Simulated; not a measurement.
# Mn4Sn2, HSE06: a self-consistent calculation at fixed positions

Program: an electronic-structure code (development build), plane waves with its own PAW datasets. The cell matches entry 1538808 of the Crystallography Open Database, at 0.999 times its volume per atom.

## Input

Lengths are in Å, energies in eV and positions fractional. Keys for the starting density, mixing and convergence are left out.

```yaml
crystal:
  lattice:
    - [2.194886, 3.801651, 0.0]
    - [-2.194886, 3.801651, 0.0]
    - [0.0, 0.0, 5.454233]
  atoms:
    - { symbol: Mn, position: [0.3333, 0.3334, 0.75], spin: 4.5 }
    - { symbol: Mn, position: [0.6666, 0.6667, 0.25], spin: 4.5 }
    - { symbol: Mn, position: [0.0, 0.0, 0.0], spin: 4.5 }
    - { symbol: Mn, position: [0.0, 0.0, 0.5], spin: 4.5 }
    - { symbol: Sn, position: [0.3333, 0.3334, 0.25] }
    - { symbol: Sn, position: [0.6666, 0.6667, 0.75] }
kpoints:
  mp_grid: { grid: [3, 3, 2], shift: [0, 0, 0] }
magnetization:
  spin_polarized: true
scf:
  occupations: { method: fermi_dirac }
  lower_state_search: full
hamiltonian:
  pseudopotentials: { kind: paw }
  xc: hse06
basis:
  ecutwfc: 420
```

## Result

The hybrid ran on the mesh above. Its free energy and density were then corrected to a 5×5×4 mesh, by adding the change that a PBE run showed between the two meshes.

- Free energy: -27647.5902 eV per cell, -4607.9317 eV per atom (its zero depends on the PAW datasets)
- Valence electrons: 88
- k-points at the start of the run: 8
- Spin: collinear
- Total spin moment of the cell: about 0.3 μB

Electrons near each atom are the smooth valence density's integral over a sphere (radii in Å: Mn 1.40, Sn 1.40). The spheres may overlap, only waves up to 11 Å⁻¹ are summed, and the values aren't ionic charges. The spin moments are the program's own, from other spheres that don't overlap.

| Atom | Electrons | Spin moment, μB |
|---|---|---|
| Mn 1 | 14.59 | -3.82 |
| Mn 2 | 14.59 | -3.82 |
| Mn 3 | 14.34 | 3.99 |
| Mn 4 | 14.34 | 3.99 |
| Sn 5 | 12.72 | 0.02 |
| Sn 6 | 12.72 | 0.02 |

Long-wave Fourier components of the smooth valence density, as its integral over the cell times exp(-iG·r), in electrons:

| h k l | d, Å | Re | Im |
|---|---|---|---|
| 0 1 0 | 3.802 | 1.98 | 0.01 |
| 1 0 0 | 3.802 | 1.98 | -0.01 |
| 1 1 0 | 3.802 | 1.99 | 0.00 |
| 0 1 1 | 3.119 | 3.74 | 0.00 |
| 0 1 -1 | 3.119 | -3.74 | 0.00 |
| 1 0 1 | 3.119 | 3.74 | 0.00 |
| 1 0 -1 | 3.119 | -3.74 | 0.00 |
| 1 1 1 | 3.119 | -3.74 | 0.00 |
| 1 1 -1 | 3.119 | 3.74 | 0.00 |
| 0 0 2 | 2.727 | -15.0 | 0.00 |
| 0 1 2 | 2.216 | 30.6 | 0.00 |
| 0 1 -2 | 2.216 | 30.6 | 0.00 |
| 1 0 2 | 2.216 | 30.6 | 0.00 |
| 1 0 -2 | 2.216 | 30.6 | 0.00 |

This state isn't known to be the ground state.
